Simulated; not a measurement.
# Ge2Ti2Gd, PBE: a self-consistent calculation at fixed positions

Program: an electronic-structure code (development build), plane waves with its own PAW datasets. The cell is a known structure type with other elements put in, at an estimated volume. It was generated, and needn't be a real material.

## Input

Lengths are in Å, energies in eV and positions fractional. Keys for the starting density, mixing and convergence are left out.

```yaml
crystal:
  lattice:
    - [0.0, 4.351937, 0.0]
    - [4.351937, 0.0, 0.0]
    - [2.175969, 2.175969, -5.05448]
  atoms:
    - { symbol: Ge, position: [0.375, 0.375, 0.25] }
    - { symbol: Ge, position: [0.625, 0.625, 0.75] }
    - { symbol: Ti, position: [0.75, 0.25, 0.5], spin: 1.0 }
    - { symbol: Ti, position: [0.25, 0.75, 0.5], spin: 1.0 }
    - { symbol: Gd, position: [0.0, 0.0, 0.0], spin: 7.0 }
kpoints:
  mp_grid: { grid: [5, 5, 4], shift: [0.0, 0.0, 0.5] }
magnetization:
  spin_polarized: true
  magnetic_field: 21.11
scf:
  occupations: { method: fermi_dirac }
hamiltonian:
  pseudopotentials: { kind: paw }
  xc: pbe
basis:
  ecutwfc: 420
```

## Result

- Free energy: -22923.9603 eV per cell, -4584.7921 eV per atom (its zero depends on the PAW datasets)
- Energy extrapolated to zero smearing: -22923.8732 eV per cell
- Valence electrons: 70
- k-points at the start of the run: 30
- Spin: collinear
- Total spin moment of the cell: about 7.2 μB

Electrons near each atom are the smooth valence density's integral over a sphere (radii in Å: Ge 1.40, Ti 1.40, Gd 1.40). The spheres may overlap, only waves up to 11 Å⁻¹ are summed, and the values aren't ionic charges. The spin moments are the program's own, from other spheres that don't overlap.

| Atom | Electrons | Spin moment, μB |
|---|---|---|
| Ge 1 | 13.35 | -0.01 |
| Ge 2 | 13.35 | -0.01 |
| Ti 3 | 11.08 | 0.04 |
| Ti 4 | 11.08 | 0.04 |
| Gd 5 | 15.73 | 7.02 |

Long-wave Fourier components of the smooth valence density, as its integral over the cell times exp(-iG·r), in electrons:

| h k l | d, Å | Re | Im |
|---|---|---|---|
| 0 0 1 | 5.054 | -5.44 | 0.00 |
| 0 1 0 | 3.997 | -3.02 | 0.00 |
| 0 1 1 | 3.997 | -3.02 | 0.00 |
| 1 0 0 | 3.997 | -3.02 | 0.00 |
| 1 0 1 | 3.997 | -3.02 | 0.00 |
| 1 -1 0 | 3.077 | 15.5 | 0.00 |
| 1 1 1 | 3.077 | 15.5 | 0.00 |
| 0 1 2 | 2.664 | 22.1 | 0.00 |
| 0 1 -1 | 2.664 | 22.1 | 0.00 |
| 1 0 2 | 2.664 | 22.1 | 0.00 |
| 1 0 -1 | 2.664 | 22.1 | 0.00 |
| 1 1 0 | 2.628 | 22.1 | 0.00 |
| 1 -1 -1 | 2.628 | 22.1 | 0.00 |
| 1 1 2 | 2.628 | 22.1 | 0.00 |

This state isn't known to be the ground state.
